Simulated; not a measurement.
# C2H3, PBE: a self-consistent calculation at fixed positions

Program: an electronic-structure code (development build), plane waves with its own PAW datasets. The system is an isolated atom, molecule or cluster in a periodic box.

## Input

Lengths are in Å, energies in eV and positions fractional. Keys for the starting density, mixing and convergence are left out.

```yaml
crystal:
  lattice:
    - [11.674365, 0.0, 0.0]
    - [0.0, 12.750495, 0.0]
    - [0.0, 0.0, 10.763953]
  atoms:
    - { symbol: C, position: [0.419555011, 0.473440117, 0.525448051], spin: 1.0 }
    - { symbol: C, position: [0.516138258, 0.528574403, 0.504001541], spin: 0.0 }
    - { symbol: H, position: [0.410302662, 0.3913986, 0.508492835], spin: 0.0 }
    - { symbol: H, position: [0.589697338, 0.485542038, 0.474551949], spin: 0.0 }
    - { symbol: H, position: [0.522478713, 0.6086014, 0.519365062], spin: 0.0 }
kpoints:
  mp_grid: { grid: [1, 1, 1], shift: [0.0, 0.0, 0.0] }
magnetization:
  spin_polarized: true
scf:
  occupations: { method: fermi_dirac, width: 0.0275 }
hamiltonian:
  pseudopotentials: { kind: paw }
  xc: pbe
basis:
  ecutwfc: 420
```

## Result

- Free energy: -546.6284 eV per cell, -109.3257 eV per atom (its zero depends on the PAW datasets)
- Energy extrapolated to zero smearing: -546.6284 eV per cell
- Valence electrons: 11
- k-points at the start of the run: 1
- Spin: collinear
- Total spin moment of the cell: about 1.0 μB

Electrons near each atom are the smooth valence density's integral over a sphere (radii in Å: C 1.06, H 0.66). The spheres may overlap, only waves up to 11 Å⁻¹ are summed, and the values aren't ionic charges. The spin moments are the program's own, from other spheres that don't overlap.

| Atom | Electrons | Spin moment, μB |
|---|---|---|
| C 1 | 4.13 | 0.18 |
| C 2 | 4.61 | -0.01 |
| H 3 | 0.88 | 0.02 |
| H 4 | 0.88 | 0.03 |
| H 5 | 0.93 | 0.01 |

Long-wave Fourier components of the smooth valence density, as its integral over the cell times exp(-iG·r), in electrons:

| h k l | d, Å | Re | Im |
|---|---|---|---|
| 0 1 0 | 12.751 | -10.2 | -0.01 |
| 1 0 0 | 11.674 | -9.80 | -1.40 |
| 0 0 1 | 10.764 | -10.4 | 0.75 |
| 1 1 0 | 8.610 | 8.36 | 1.11 |
| 1 -1 0 | 8.610 | 9.75 | 1.41 |
| 0 1 1 | 8.225 | 9.69 | -0.67 |
| 0 1 -1 | 8.225 | 9.59 | 0.68 |
| 1 0 1 | 7.914 | 9.65 | 0.66 |
| 1 0 -1 | 7.914 | 8.95 | 1.96 |
| 1 1 1 | 6.724 | -8.29 | -0.52 |
| 1 1 -1 | 6.724 | -7.56 | -1.54 |
| 1 -1 1 | 6.724 | -9.56 | -0.66 |
| 1 -1 -1 | 6.724 | -8.95 | -1.99 |
| 0 2 0 | 6.375 | 8.03 | 0.03 |

This state isn't known to be the ground state.
